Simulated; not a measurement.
# Sb12Te12Se6, a composed functional: a self-consistent calculation at fixed positions

Program: an electronic-structure code (development build), plane waves with its own PAW datasets. The cell is a slab in vacuum. It was generated, and needn't be a real material.

## Input

Lengths are in Å, energies in eV and positions fractional. Keys for the starting density, mixing and convergence are left out.

```yaml
crystal:
  lattice:
    - [4.210138, 0.0, 0.0]
    - [2.111413, -3.539111, 0.0]
    - [0.0, 0.0, 73.320579]
  atoms:
    - { symbol: Sb, position: [0.165801, 0.035852, 0.125269] }
    - { symbol: Sb, position: [0.63806, 0.775675, 0.263749] }
    - { symbol: Sb, position: [0.323978, 0.434648, 0.398351] }
    - { symbol: Sb, position: [0.829219, 0.172885, 0.537137] }
    - { symbol: Sb, position: [0.501517, 0.813581, 0.672801] }
    - { symbol: Sb, position: [0.089442, 0.517357, 0.814974] }
    - { symbol: Sb, position: [0.383487, 0.370196, 0.076155] }
    - { symbol: Sb, position: [0.023969, 0.092887, 0.209509] }
    - { symbol: Sb, position: [0.641003, 0.783908, 0.354933] }
    - { symbol: Sb, position: [0.228028, 0.45355, 0.488217] }
    - { symbol: Sb, position: [0.823224, 0.205442, 0.621388] }
    - { symbol: Sb, position: [0.433293, 0.811647, 0.764778] }
    - { symbol: Te, position: [0.794653, 0.664927, 0.011273] }
    - { symbol: Te, position: [0.312367, 0.520733, 0.145989] }
    - { symbol: Te, position: [0.986469, 0.094289, 0.290642] }
    - { symbol: Te, position: [0.599518, 0.728894, 0.428334] }
    - { symbol: Te, position: [0.246513, 0.392131, 0.565555] }
    - { symbol: Te, position: [0.810351, 0.191461, 0.696692] }
    - { symbol: Te, position: [0.128136, 0.042955, 0.056341] }
    - { symbol: Te, position: [0.703106, 0.704645, 0.188163] }
    - { symbol: Te, position: [0.300698, 0.399758, 0.324805] }
    - { symbol: Te, position: [0.894492, 0.164942, 0.464841] }
    - { symbol: Te, position: [0.531053, 0.841645, 0.605258] }
    - { symbol: Te, position: [0.191333, 0.514286, 0.737798] }
    - { symbol: Se, position: [0.701852, 0.777293, 0.099315] }
    - { symbol: Se, position: [0.280729, 0.47714, 0.235215] }
    - { symbol: Se, position: [0.938803, 0.156022, 0.372015] }
    - { symbol: Se, position: [0.530825, 0.77376, 0.513784] }
    - { symbol: Se, position: [0.1898, 0.376153, 0.648604] }
    - { symbol: Se, position: [0.822005, 0.183516, 0.785463] }
kpoints:
  mp_grid: { grid: [5, 5, 1], shift: [0.5, 0.0, 0.0] }
magnetization:
  spin_polarized: false
scf:
  occupations: { method: fermi_dirac }
  lower_state_search: "off"
hamiltonian:
  pseudopotentials: { kind: paw }
  xc:
    exchange: { pbe: { weight: 1.0, kappa: 0.496, mu: 0.176 } }
    correlation: pbe
basis:
  ecutwfc: 420
```

## Result

- Free energy: -193127.3078 eV per cell, -6437.5769 eV per atom (its zero depends on the PAW datasets)
- Energy extrapolated to zero smearing: -193127.0789 eV per cell
- Valence electrons: 468
- k-points at the start of the run: 13
- Spin: not polarised

Electrons near each atom are the smooth valence density's integral over a sphere (radii in Å: Sb 1.40, Te 1.40, Se 1.40). The spheres may overlap, only waves up to 11 Å⁻¹ are summed, and the values aren't ionic charges.

| Atom | Electrons |
|---|---|
| Sb 1 | 13.20 |
| Sb 2 | 12.82 |
| Sb 3 | 12.84 |
| Sb 4 | 12.88 |
| Sb 5 | 12.97 |
| Sb 6 | 12.75 |
| Sb 7 | 13.15 |
| Sb 8 | 13.00 |
| Sb 9 | 13.01 |
| Sb 10 | 12.96 |
| Sb 11 | 13.21 |
| Sb 12 | 13.00 |
| Te 13 | 13.76 |
| Te 14 | 14.27 |
| Te 15 | 13.96 |
| Te 16 | 13.93 |
| Te 17 | 13.96 |
| Te 18 | 14.04 |
| Te 19 | 14.17 |
| Te 20 | 14.14 |
| Te 21 | 13.95 |
| Te 22 | 14.05 |
| Te 23 | 14.31 |
| Te 24 | 14.00 |
| Se 25 | 14.99 |
| Se 26 | 14.85 |
| Se 27 | 15.07 |
| Se 28 | 14.95 |
| Se 29 | 14.96 |
| Se 30 | 14.91 |

Long-wave Fourier components of the smooth valence density, as the integral over the cell of the density times exp(-iG·r), in electrons:

| h k l | d, Å | Re | Im |
|---|---|---|---|
| 0 0 1 | 73.321 | -81.7 | -47.1 |
| 0 0 2 | 36.660 | -37.8 | -73.1 |
| 0 0 3 | 24.440 | -0.34 | -59.7 |
| 0 0 4 | 18.330 | 8.09 | -34.4 |
| 0 0 5 | 14.664 | 9.89 | -6.95 |
| 0 0 6 | 12.220 | -2.45 | 8.71 |
| 0 0 7 | 10.474 | -53.6 | 14.9 |
| 0 0 8 | 9.165 | 20.3 | -12.1 |
| 0 0 9 | 8.147 | 14.4 | -5.12 |
| 0 0 10 | 7.332 | 16.5 | 3.50 |
| 0 0 11 | 6.665 | 7.13 | -2.56 |
| 0 0 12 | 6.110 | -10.2 | -8.83 |
| 0 0 13 | 5.640 | 17.4 | 19.1 |
| 0 0 14 | 5.237 | 11.7 | 12.5 |

This state isn't known to be the ground state.
